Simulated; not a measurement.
# Pd2Ge2Th, PBE: a self-consistent calculation at fixed positions

Program: an electronic-structure code (development build), plane waves with its own PAW datasets. The cell is a known structure type with other elements put in, at an estimated volume. It was generated, and needn't be a real material.

## Input

Lengths are in Å, energies in eV and positions fractional. Keys for the starting density, mixing and convergence are left out.

```yaml
crystal:
  lattice:
    - [0.0, 4.285075, 0.0]
    - [4.285075, 0.0, 0.0]
    - [2.142537, 2.142537, -5.076181]
  atoms:
    - { symbol: Pd, position: [0.75, 0.25, 0.5] }
    - { symbol: Pd, position: [0.25, 0.75, 0.5] }
    - { symbol: Ge, position: [0.375, 0.375, 0.25] }
    - { symbol: Ge, position: [0.625, 0.625, 0.75] }
    - { symbol: Th, position: [0.0, 0.0, 0.0] }
kpoints:
  mp_grid: { grid: [5, 5, 4], shift: [0.0, 0.0, 0.5] }
magnetization:
  spin_polarized: false
scf:
  occupations: { method: gaussian, width: 0.1054 }
  lower_state_search: "off"
hamiltonian:
  pseudopotentials: { kind: paw }
  xc: pbe
basis:
  ecutwfc: 420
```

## Result

- Free energy: -35773.2663 eV per cell, -7154.6533 eV per atom (its zero depends on the PAW datasets)
- Energy extrapolated to zero smearing: -35773.2582 eV per cell
- Valence electrons: 76
- k-points at the start of the run: 30
- Spin: not polarised

Electrons near each atom are the smooth valence density's integral over a sphere (radii in Å: Pd 1.40, Ge 1.40, Th 1.40). The spheres may overlap, only waves up to 11 Å⁻¹ are summed, and the values aren't ionic charges.

| Atom | Electrons |
|---|---|
| Pd 1 | 17.56 |
| Pd 2 | 17.56 |
| Ge 3 | 13.33 |
| Ge 4 | 13.33 |
| Th 5 | 8.49 |

Long-wave Fourier components of the smooth valence density, as its integral over the cell times exp(-iG·r), in electrons:

| h k l | d, Å | Re | Im |
|---|---|---|---|
| 0 0 1 | 5.076 | -22.9 | 0.00 |
| 0 1 1 | 3.948 | -9.73 | 0.00 |
| 1 0 1 | 3.948 | -9.73 | 0.00 |
| 0 1 0 | 3.948 | -9.73 | 0.00 |
| 1 0 0 | 3.948 | -9.73 | 0.00 |
| 1 1 1 | 3.030 | -0.28 | 0.00 |
| 1 -1 0 | 3.030 | -0.30 | 0.00 |
| 0 1 2 | 2.656 | 15.5 | 0.00 |
| 0 1 -1 | 2.656 | 15.5 | 0.00 |
| 1 0 2 | 2.656 | 15.5 | 0.00 |
| 1 0 -1 | 2.656 | 15.5 | 0.00 |
| 1 1 2 | 2.602 | 23.2 | 0.00 |
| 1 -1 1 | 2.602 | 23.2 | 0.00 |
| 1 -1 -1 | 2.602 | 23.2 | 0.00 |

This state isn't known to be the ground state.
